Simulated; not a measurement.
# Ge2, PBE: a self-consistent calculation at fixed positions

Program: an electronic-structure code (development build), plane waves with its own PAW datasets. The cell is a known structure type with other elements put in, then strained and with its atoms displaced. It was generated, and needn't be a real material.

## Input

Lengths are in Å, energies in eV and positions fractional. Keys for the starting density, mixing and convergence are left out.

```yaml
crystal:
  lattice:
    - [2.721634, 2.632761, -0.056074]
    - [2.615712, -2.517102, -0.009564]
    - [0.951088, 0.043491, -2.554798]
  atoms:
    - { symbol: Ge, position: [0.251979, 0.264084, 0.835637] }
    - { symbol: Ge, position: [0.742275, 0.760834, 0.153631] }
kpoints:
  mp_grid: { grid: [5, 5, 7], shift: [0.5, 0.5, 0.0] }
magnetization:
  spin_polarized: false
scf:
  occupations: { method: fermi_dirac }
  lower_state_search: "off"
hamiltonian:
  pseudopotentials: { kind: paw }
  xc: pbe
basis:
  ecutwfc: 420
```

## Result

- Free energy: -8589.3039 eV per cell, -4294.6520 eV per atom (its zero depends on the PAW datasets)
- Energy extrapolated to zero smearing: -8589.2901 eV per cell
- Valence electrons: 28
- k-points at the start of the run: 88
- Spin: not polarised

Electrons near each atom are the smooth valence density's integral over a sphere (radii in Å: Ge 1.40). The spheres may overlap, only waves up to 11 Å⁻¹ are summed, and the values aren't ionic charges.

| Atom | Electrons |
|---|---|
| Ge 1 | 12.98 |
| Ge 2 | 12.98 |

Long-wave Fourier components of the smooth valence density, as its integral over the cell times exp(-iG·r), in electrons:

| h k l | d, Å | Re | Im |
|---|---|---|---|
| 1 0 0 | 3.638 | -0.64 | -0.01 |
| 0 1 0 | 3.520 | -0.21 | 0.02 |
| 1 -1 0 | 2.573 | 17.4 | 1.69 |
| 0 0 1 | 2.543 | 9.43 | 0.32 |
| 1 1 0 | 2.489 | -17.1 | 1.03 |
| 1 0 1 | 2.420 | 13.9 | 0.72 |
| 0 1 1 | 2.349 | 13.8 | -0.61 |
| 1 1 1 | 2.223 | -9.09 | 0.24 |
| 0 1 -1 | 1.858 | -11.5 | 1.29 |
| 1 0 -1 | 1.858 | -11.7 | 0.18 |
| 1 -1 1 | 1.825 | 7.42 | 0.97 |
| 2 0 0 | 1.819 | -13.4 | -0.48 |
| 1 -1 -1 | 1.793 | 6.91 | 0.43 |
| 0 2 0 | 1.760 | -12.9 | 2.03 |

This state isn't known to be the ground state.
